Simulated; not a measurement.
# N4Sb2Th4, PBE: a self-consistent calculation at fixed positions

Program: an electronic-structure code (development build), plane waves with its own PAW datasets. The cell is strained, with displaced atoms. It was generated, and needn't be a real material.

## Input

Lengths are in Å, energies in eV and positions fractional. Keys for the starting density, mixing and convergence are left out.

```yaml
crystal:
  lattice:
    - [-0.03551, 8.033943, -0.007174]
    - [4.065144, -0.017755, -0.012851]
    - [2.04523, 2.00562, -6.847245]
  atoms:
    - { symbol: "N", position: [0.153907, 0.774642, 0.506642] }
    - { symbol: "N", position: [0.603181, 0.709071, 0.503234] }
    - { symbol: "N", position: [0.359707, 0.218605, 0.50551] }
    - { symbol: "N", position: [0.891298, 0.26204, 0.471784] }
    - { symbol: Sb, position: [0.020612, 0.944426, 0.964406] }
    - { symbol: Sb, position: [0.537867, 0.031021, 0.998072] }
    - { symbol: Th, position: [0.193178, 0.318802, 0.304637] }
    - { symbol: Th, position: [0.650351, 0.348397, 0.337821] }
    - { symbol: Th, position: [0.31274, 0.683719, 0.710105] }
    - { symbol: Th, position: [0.868753, 0.679227, 0.715109] }
kpoints:
  mp_grid: { grid: [3, 5, 3], shift: [0.5, 0.5, 0.0] }
magnetization:
  spin_polarized: false
scf:
  occupations: { method: fermi_dirac }
  lower_state_search: "off"
hamiltonian:
  pseudopotentials: { kind: paw }
  xc: pbe
basis:
  ecutwfc: 420
```

## Result

- Free energy: -67450.6651 eV per cell, -6745.0665 eV per atom (its zero depends on the PAW datasets)
- Energy extrapolated to zero smearing: -67450.5484 eV per cell
- Valence electrons: 98
- k-points at the start of the run: 23
- Spin: not polarised

Electrons near each atom are the smooth valence density's integral over a sphere (radii in Å: N 1.02, Sb 1.40, Th 1.40). The spheres may overlap, only waves up to 11 Å⁻¹ are summed, and the values aren't ionic charges.

| Atom | Electrons |
|---|---|
| N 1 | 5.00 |
| N 2 | 4.88 |
| N 3 | 5.01 |
| N 4 | 4.77 |
| Sb 5 | 13.30 |
| Sb 6 | 13.11 |
| Th 7 | 8.72 |
| Th 8 | 8.78 |
| Th 9 | 8.81 |
| Th 10 | 8.56 |

Long-wave Fourier components of the smooth valence density, as its integral over the cell times exp(-iG·r), in electrons:

| h k l | d, Å | Re | Im |
|---|---|---|---|
| 1 0 0 | 7.704 | 0.41 | -3.36 |
| 0 0 1 | 6.839 | -5.17 | 4.17 |
| 1 0 1 | 6.033 | 2.68 | 8.83 |
| 1 0 -1 | 4.518 | 0.43 | -2.39 |
| 0 1 1 | 3.903 | 2.91 | 6.36 |
| 0 1 0 | 3.890 | 10.0 | 2.09 |
| 2 0 1 | 3.856 | 7.11 | -2.44 |
| 2 0 0 | 3.852 | 8.94 | -6.86 |
| 1 -1 0 | 3.606 | -0.77 | -7.16 |
| 1 1 1 | 3.586 | -4.04 | 11.7 |
| 1 0 2 | 3.517 | -4.87 | 5.46 |
| 0 0 2 | 3.420 | 19.3 | 8.25 |
| 1 -1 -1 | 3.386 | -3.23 | -1.07 |
| 1 1 0 | 3.353 | 1.80 | 4.91 |

This state isn't known to be the ground state.
